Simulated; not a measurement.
# SCH4, a composed functional: a self-consistent calculation at fixed positions

Program: an electronic-structure code (development build), plane waves with its own PAW datasets. The system is an isolated atom, molecule or cluster in a periodic box.

## Input

Lengths are in Å, energies in eV and positions fractional. Keys for the starting density, mixing and convergence are left out.

```yaml
crystal:
  lattice:
    - [13.491498, 0.0, 0.0]
    - [0.0, 13.537103, 0.0]
    - [0.0, 0.0, 14.817523]
  atoms:
    - { symbol: S, position: [0.440549106, 0.518685102, 0.441809565] }
    - { symbol: C, position: [0.488467204, 0.490601825, 0.55902401] }
    - { symbol: H, position: [0.527877689, 0.522478581, 0.401124206] }
    - { symbol: H, position: [0.4978434, 0.560935057, 0.598875794] }
    - { symbol: H, position: [0.559450894, 0.447747452, 0.54682743] }
    - { symbol: H, position: [0.441944228, 0.439064943, 0.59193131] }
kpoints:
  mp_grid: { grid: [1, 1, 1], shift: [0, 0, 0] }
magnetization:
  spin_polarized: false
scf:
  occupations: { method: fixed }
hamiltonian:
  pseudopotentials: { kind: paw }
  xc:
    exchange: pbe
    correlation: pbe
    exx: { coeff: 0.443, omega: 0.166 }
basis:
  ecutwfc: 420
```

## Result

- Free energy: -1218.3885 eV per cell, -203.0648 eV per atom (its zero depends on the PAW datasets)
- Valence electrons: 14
- k-points at the start of the run: 1
- Spin: not polarised

Electrons near each atom are the smooth valence density's integral over a sphere (radii in Å: S 1.32, C 1.06, H 0.66). The spheres may overlap, only waves up to 11 Å⁻¹ are summed, and the values aren't ionic charges.

| Atom | Electrons |
|---|---|
| S 1 | 5.60 |
| C 2 | 4.38 |
| H 3 | 0.79 |
| H 4 | 0.83 |
| H 5 | 0.83 |
| H 6 | 0.92 |

Long-wave Fourier components of the smooth valence density, as its integral over the cell times exp(-iG·r), in electrons:

| h k l | d, Å | Re | Im |
|---|---|---|---|
| 0 0 1 | 14.818 | -12.4 | 0.07 |
| 0 1 0 | 13.537 | -13.3 | 0.29 |
| 1 0 0 | 13.492 | -13.0 | -2.32 |
| 0 1 1 | 9.994 | 12.3 | -0.30 |
| 0 1 -1 | 9.994 | 11.4 | -0.18 |
| 1 0 1 | 9.976 | 11.0 | 1.85 |
| 1 0 -1 | 9.976 | 12.0 | 2.28 |
| 1 1 0 | 9.556 | 12.5 | 1.93 |
| 1 -1 0 | 9.556 | 12.1 | 2.45 |
| 1 1 1 | 8.031 | -11.1 | -1.65 |
| 1 1 -1 | 8.031 | -11.2 | -1.83 |
| 1 -1 1 | 8.031 | -9.88 | -1.87 |
| 1 -1 -1 | 8.031 | -11.7 | -2.46 |
| 0 0 2 | 7.409 | 8.38 | -0.19 |

This state isn't known to be the ground state.
